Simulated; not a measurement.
# NiMn3N, a composed functional: a self-consistent calculation at fixed positions

Program: an electronic-structure code (development build), plane waves with its own PAW datasets. The cell is strained, with displaced atoms. It was generated, and needn't be a real material.

## Input

Lengths are in Å, energies in eV and positions fractional. Keys for the starting density, mixing and convergence are left out.

```yaml
crystal:
  lattice:
    - [3.798384, 0.003388, -0.020481]
    - [0.003388, 3.788783, -0.008116]
    - [-0.020481, -0.008116, 3.758717]
  atoms:
    - { symbol: Ni, position: [0.991235, 0.010083, 0.017486], spin: 2.0 }
    - { symbol: Mn, position: [0.005609, 0.498989, 0.475456], spin: 4.5 }
    - { symbol: Mn, position: [0.491621, 0.983329, 0.49233], spin: 4.5 }
    - { symbol: Mn, position: [0.500166, 0.536478, 0.982452], spin: 4.5 }
    - { symbol: "N", position: [0.482395, 0.495865, 0.503935] }
kpoints:
  mp_grid: { grid: [5, 5, 5], shift: [0, 0, 0] }
magnetization:
  spin_polarized: true
scf:
  occupations: { method: cold, width: 0.0513 }
hamiltonian:
  pseudopotentials: { kind: paw }
  xc:
    exchange: pbe
    correlation: pbe
    exx: { coeff: 0.357, omega: 0.212 }
basis:
  ecutwfc: 420
```

## Result

- Free energy: -17914.8848 eV per cell, -3582.9770 eV per atom (its zero depends on the PAW datasets)
- Energy extrapolated to zero smearing: -17914.8848 eV per cell
- Valence electrons: 68
- k-points at the start of the run: 63
- Spin: collinear
- Total spin moment of the cell: about 12.0 μB

Electrons near each atom are the smooth valence density's integral over a sphere (radii in Å: Ni 1.38, Mn 1.40, N 1.02). The spheres may overlap, only waves up to 11 Å⁻¹ are summed, and the values aren't ionic charges. The spin moments are the program's own, from other spheres that don't overlap.

| Atom | Electrons | Spin moment, μB |
|---|---|---|
| Ni 1 | 17.74 | 1.07 |
| Mn 2 | 15.22 | 3.21 |
| Mn 3 | 15.22 | 3.28 |
| Mn 4 | 15.27 | 3.22 |
| N 5 | 5.50 | -0.10 |

Long-wave Fourier components of the smooth valence density, as the integral over the cell of the density times exp(-iG·r), in electrons:

| h k l | d, Å | Re | Im |
|---|---|---|---|
| 1 0 0 | 3.798 | -0.61 | -0.64 |
| 0 1 0 | 3.789 | -0.40 | 2.78 |
| 0 0 1 | 3.759 | -0.57 | -2.64 |
| 1 0 -1 | 2.686 | 6.31 | 5.51 |
| 1 1 0 | 2.685 | 6.08 | -3.10 |
| 1 -1 0 | 2.680 | 5.90 | 4.87 |
| 0 1 -1 | 2.674 | 6.73 | 2.02 |
| 0 1 1 | 2.663 | 6.14 | -1.01 |
| 1 0 1 | 2.657 | 6.28 | -1.66 |
| 1 1 -1 | 2.196 | 32.7 | -2.61 |
| 1 -1 -1 | 2.187 | 32.8 | 0.79 |
| 1 -1 1 | 2.177 | 32.6 | 3.53 |
| 1 1 1 | 2.174 | 32.8 | 0.13 |
| 2 0 0 | 1.899 | 33.1 | 1.75 |

This state isn't known to be the ground state.
